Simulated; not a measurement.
# O6Ba2Pb2, a composed functional: a self-consistent calculation at fixed positions

Program: an electronic-structure code (development build), plane waves with its own PAW datasets. The cell is strained, with displaced atoms. It was generated, and needn't be a real material.

## Input

Lengths are in Å, energies in eV and positions fractional. Keys for the starting density, mixing and convergence are left out.

```yaml
crystal:
  lattice:
    - [0.172537, 4.124792, 4.248666]
    - [0.04459, -3.997493, 4.123336]
    - [4.181201, 0.000882, -4.118194]
  atoms:
    - { symbol: O, position: [0.706001, 0.280352, 0.01254] }
    - { symbol: O, position: [0.266966, 0.733132, 0.030179] }
    - { symbol: Ba, position: [0.246888, 0.261149, 0.010474] }
    - { symbol: Ba, position: [0.771992, 0.798322, 0.035236] }
    - { symbol: Pb, position: [0.505393, 0.001596, 0.537327] }
    - { symbol: Pb, position: [0.968263, 0.4856, 0.451372] }
    - { symbol: O, position: [0.176329, 0.194786, 0.402122] }
    - { symbol: O, position: [0.798063, 0.806456, 0.526197] }
    - { symbol: O, position: [0.309251, 0.693242, 0.514196] }
    - { symbol: O, position: [0.700505, 0.292786, 0.532104] }
kpoints:
  mp_grid: { grid: [4, 4, 4], shift: [0.5, 0.5, 0.0] }
magnetization:
  spin_polarized: false
scf:
  occupations: { method: gaussian, width: 0.012 }
  lower_state_search: "off"
hamiltonian:
  pseudopotentials: { kind: paw }
  xc: { exchange: { rpw86: 0.25, slater: 0.75 }, correlation: lda }
basis:
  ecutwfc: 420
```

## Result

- Free energy: -38521.6691 eV per cell, -3852.1669 eV per atom (its zero depends on the PAW datasets)
- Energy extrapolated to zero smearing: -38521.6691 eV per cell
- Valence electrons: 84
- k-points at the start of the run: 32
- Spin: not polarised

Electrons near each atom are the smooth valence density's integral over a sphere (radii in Å: O 0.95, Ba 1.40, Pb 1.40). The spheres may overlap, only waves up to 11 Å⁻¹ are summed, and the values aren't ionic charges.

| Atom | Electrons |
|---|---|
| O 1 | 5.81 |
| O 2 | 5.59 |
| Ba 3 | 7.43 |
| Ba 4 | 7.45 |
| Pb 5 | 12.52 |
| Pb 6 | 12.58 |
| O 7 | 5.70 |
| O 8 | 5.74 |
| O 9 | 5.70 |
| O 10 | 5.64 |

Long-wave Fourier components of the smooth valence density, as its integral over the cell times exp(-iG·r), in electrons:

| h k l | d, Å | Re | Im |
|---|---|---|---|
| 1 0 0 | 4.987 | -0.91 | 2.59 |
| 0 1 0 | 4.785 | 0.23 | -1.35 |
| 1 0 -1 | 4.756 | 2.73 | 3.18 |
| 0 1 -1 | 4.754 | 1.46 | -4.13 |
| 0 0 1 | 4.285 | -17.2 | -4.34 |
| 1 1 -1 | 4.182 | 18.0 | 1.52 |
| 1 -1 0 | 4.058 | -15.9 | 0.82 |
| 1 1 0 | 3.056 | -9.91 | -0.14 |
| 1 -1 1 | 2.991 | 11.9 | -3.15 |
| 2 0 -1 | 2.957 | -14.4 | -4.64 |
| 1 1 -2 | 2.933 | -11.4 | 7.67 |
| 1 -1 -1 | 2.904 | 10.5 | 1.28 |
| 0 2 -1 | 2.870 | -12.9 | 0.12 |
| 1 0 1 | 2.625 | -3.83 | -6.97 |

This state isn't known to be the ground state.
